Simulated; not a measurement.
# Tl4Au4P4Se12, a composed functional: a self-consistent calculation at fixed positions

Program: an electronic-structure code (development build), plane waves with its own PAW datasets. The cell is strained, with displaced atoms. It was generated, and needn't be a real material.

## Input

Lengths are in Å, energies in eV and positions fractional. Keys for the starting density, mixing and convergence are left out.

```yaml
crystal:
  lattice:
    - [4.12627, 7.344128, -7.651334]
    - [6.222917, -3.701769, 0.078814]
    - [-1.823406, -3.294562, -7.224745]
  atoms:
    - { symbol: Tl, position: [0.029465, 0.31324, 0.733734] }
    - { symbol: Tl, position: [0.530017, 0.818692, 0.238035] }
    - { symbol: Tl, position: [0.472651, 0.182363, 0.761877] }
    - { symbol: Tl, position: [0.979413, 0.687836, 0.268282] }
    - { symbol: Au, position: [0.115399, 0.885759, 0.874885] }
    - { symbol: Au, position: [0.624926, 0.385146, 0.381186] }
    - { symbol: Au, position: [0.382476, 0.629102, 0.62812] }
    - { symbol: Au, position: [0.872537, 0.116104, 0.126717] }
    - { symbol: P, position: [0.189922, 0.206681, 0.158678] }
    - { symbol: P, position: [0.689434, 0.71691, 0.656821] }
    - { symbol: P, position: [0.309248, 0.292112, 0.34585] }
    - { symbol: P, position: [0.816915, 0.774743, 0.839647] }
    - { symbol: Se, position: [0.208778, 0.438764, 0.976806] }
    - { symbol: Se, position: [0.709988, 0.940105, 0.486779] }
    - { symbol: Se, position: [0.294137, 0.047579, 0.51683] }
    - { symbol: Se, position: [0.79976, 0.560428, 0.019634] }
    - { symbol: Se, position: [0.49223, 0.288584, 0.173707] }
    - { symbol: Se, position: [0.000194, 0.800861, 0.675267] }
    - { symbol: Se, position: [0.259993, 0.937881, 0.058304] }
    - { symbol: Se, position: [0.755302, 0.445646, 0.561501] }
    - { symbol: Se, position: [0.005649, 0.198219, 0.329351] }
    - { symbol: Se, position: [0.501979, 0.6898, 0.825904] }
    - { symbol: Se, position: [0.245532, 0.546352, 0.437052] }
    - { symbol: Se, position: [0.746637, 0.069936, 0.917946] }
kpoints:
  mp_grid: { grid: [2, 3, 3], shift: [0.0, 0.5, 0.5] }
magnetization:
  spin_polarized: false
scf:
  occupations: { method: gaussian, width: 0.0109 }
  lower_state_search: "off"
hamiltonian:
  pseudopotentials: { kind: paw }
  xc:
    exchange: { pbe: { weight: 1.0, kappa: 0.728, mu: 0.1287 } }
    correlation: { pbe: { weight: 1.0, beta: 0.042 } }
basis:
  ecutwfc: 420
```

## Result

- Free energy: -165410.6793 eV per cell, -6892.1116 eV per atom (its zero depends on the PAW datasets)
- Energy extrapolated to zero smearing: -165410.6793 eV per cell
- Valence electrons: 340
- k-points at the start of the run: 10
- Spin: not polarised

Electrons near each atom are the smooth valence density's integral over a sphere (radii in Å: Tl 1.40, Au 1.40, P 1.39, Se 1.40). The spheres may overlap, only waves up to 11 Å⁻¹ are summed, and the values aren't ionic charges.

| Atom | Electrons |
|---|---|
| Tl 1 | 11.11 |
| Tl 2 | 11.10 |
| Tl 3 | 11.12 |
| Tl 4 | 11.10 |
| Au 5 | 17.82 |
| Au 6 | 17.81 |
| Au 7 | 17.81 |
| Au 8 | 17.75 |
| P 9 | 4.96 |
| P 10 | 5.11 |
| P 11 | 5.15 |
| P 12 | 5.02 |
| Se 13 | 15.00 |
| Se 14 | 15.12 |
| Se 15 | 14.99 |
| Se 16 | 15.09 |
| Se 17 | 15.04 |
| Se 18 | 15.18 |
| Se 19 | 15.08 |
| Se 20 | 15.18 |
| Se 21 | 15.06 |
| Se 22 | 15.13 |
| Se 23 | 15.22 |
| Se 24 | 14.97 |

Long-wave Fourier components of the smooth valence density, as its integral over the cell times exp(-iG·r), in electrons:

| h k l | d, Å | Re | Im |
|---|---|---|---|
| 1 0 0 | 11.002 | 0.53 | -0.19 |
| 0 0 1 | 7.879 | -2.28 | 3.48 |
| 1 0 1 | 7.352 | 31.6 | -1.66 |
| 0 1 0 | 7.238 | 1.36 | 0.11 |
| 1 -1 0 | 6.125 | 10.5 | -0.71 |
| 1 1 0 | 5.971 | 31.5 | -0.50 |
| 1 0 -1 | 5.751 | 10.1 | -1.36 |
| 2 0 0 | 5.501 | -15.5 | 1.97 |
| 0 1 1 | 5.362 | -16.7 | -0.86 |
| 0 1 -1 | 5.300 | 64.9 | -1.17 |
| 1 -1 1 | 5.178 | -2.10 | -0.66 |
| 2 0 1 | 5.170 | 1.57 | 4.02 |
| 1 1 1 | 5.138 | 0.36 | 5.62 |
| 1 -1 -1 | 4.554 | 0.35 | -1.61 |

This state isn't known to be the ground state.
